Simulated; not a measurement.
# Co2Pb2F6, r2SCAN: a self-consistent calculation at fixed positions

Program: an electronic-structure code (development build), plane waves with its own PAW datasets. The cell is a known structure type with other elements put in, at an estimated volume. It was generated, and needn't be a real material.

## Input

Lengths are in Å, energies in eV and positions fractional. Keys for the starting density, mixing and convergence are left out.

```yaml
crystal:
  lattice:
    - [3.91285709, 0.0, 0.0]
    - [0.0, 3.91285709, 0.0]
    - [0.0, 0.0, 9.61788409]
  atoms:
    - { symbol: Co, position: [0.0, 0.0, 0.0] }
    - { symbol: Co, position: [0.0, 0.0, 0.5] }
    - { symbol: Pb, position: [0.5, 0.5, 0.2854] }
    - { symbol: Pb, position: [0.5, 0.5, 0.7854] }
    - { symbol: F, position: [0.5, 0.0, 0.4403] }
    - { symbol: F, position: [0.5, 0.0, 0.9403] }
    - { symbol: F, position: [0.0, 0.5, 0.4403] }
    - { symbol: F, position: [0.0, 0.5, 0.9403] }
    - { symbol: F, position: [0.0, 0.0, 0.179] }
    - { symbol: F, position: [0.0, 0.0, 0.679] }
kpoints:
  mp_grid: { grid: [5, 5, 2], shift: [0.0, 0.0, 0.0] }
magnetization:
  spin_polarized: true
scf:
  occupations: { method: fermi_dirac, width: 0.037 }
hamiltonian:
  pseudopotentials: { kind: paw }
  xc: r2scan
basis:
  ecutwfc: 500
```

## Result

- Free energy: -38962.5226 eV per cell, -3896.2523 eV per atom (its zero depends on the PAW datasets)
- Energy extrapolated to zero smearing: -38962.5047 eV per cell
- Valence electrons: 104
- k-points at the start of the run: 26 (the crystal's symmetry wasn't imposed)
- Spin: collinear
- Total spin moment of the cell: about 0.0 μB

Electrons near each atom are the smooth valence density's integral over a sphere (radii in Å: Co 1.39, Pb 1.40, F 0.96). The spheres may overlap, only waves up to 11 Å⁻¹ are summed, and the values aren't ionic charges. The spin moments are the program's own, from other spheres that don't overlap.

| Atom | Electrons | Spin moment, μB |
|---|---|---|
| Co 1 | 17.13 | -2.01 |
| Co 2 | 17.13 | 2.01 |
| Pb 3 | 11.76 | -0.01 |
| Pb 4 | 11.76 | 0.01 |
| F 5 | 6.77 | 0.04 |
| F 6 | 6.77 | -0.04 |
| F 7 | 6.77 | 0.04 |
| F 8 | 6.77 | -0.04 |
| F 9 | 6.79 | -0.06 |
| F 10 | 6.79 | 0.06 |

Long-wave Fourier components of the smooth valence density, as its integral over the cell times exp(-iG·r), in electrons:

| h k l | d, Å | Re | Im |
|---|---|---|---|
| 0 0 2 | 4.809 | 21.3 | 16.3 |
| 0 1 0 | 3.913 | 21.6 | 0.00 |
| 1 0 0 | 3.913 | 21.6 | 0.00 |
| 0 1 2 | 3.035 | 31.9 | -15.1 |
| 0 1 -2 | 3.035 | 31.9 | 15.1 |
| 1 0 2 | 3.035 | 31.9 | -15.1 |
| 1 0 -2 | 3.035 | 31.9 | 15.1 |
| 1 1 0 | 2.767 | 27.4 | 0.00 |
| 1 -1 0 | 2.767 | 27.4 | 0.00 |
| 1 1 1 | 2.659 | 0.03 | 0.00 |
| 1 1 -1 | 2.659 | 0.03 | 0.00 |
| 1 -1 1 | 2.659 | -0.03 | 0.00 |
| 1 -1 -1 | 2.659 | -0.03 | 0.00 |
| 0 0 4 | 2.405 | 28.9 | 19.4 |

This state isn't known to be the ground state.
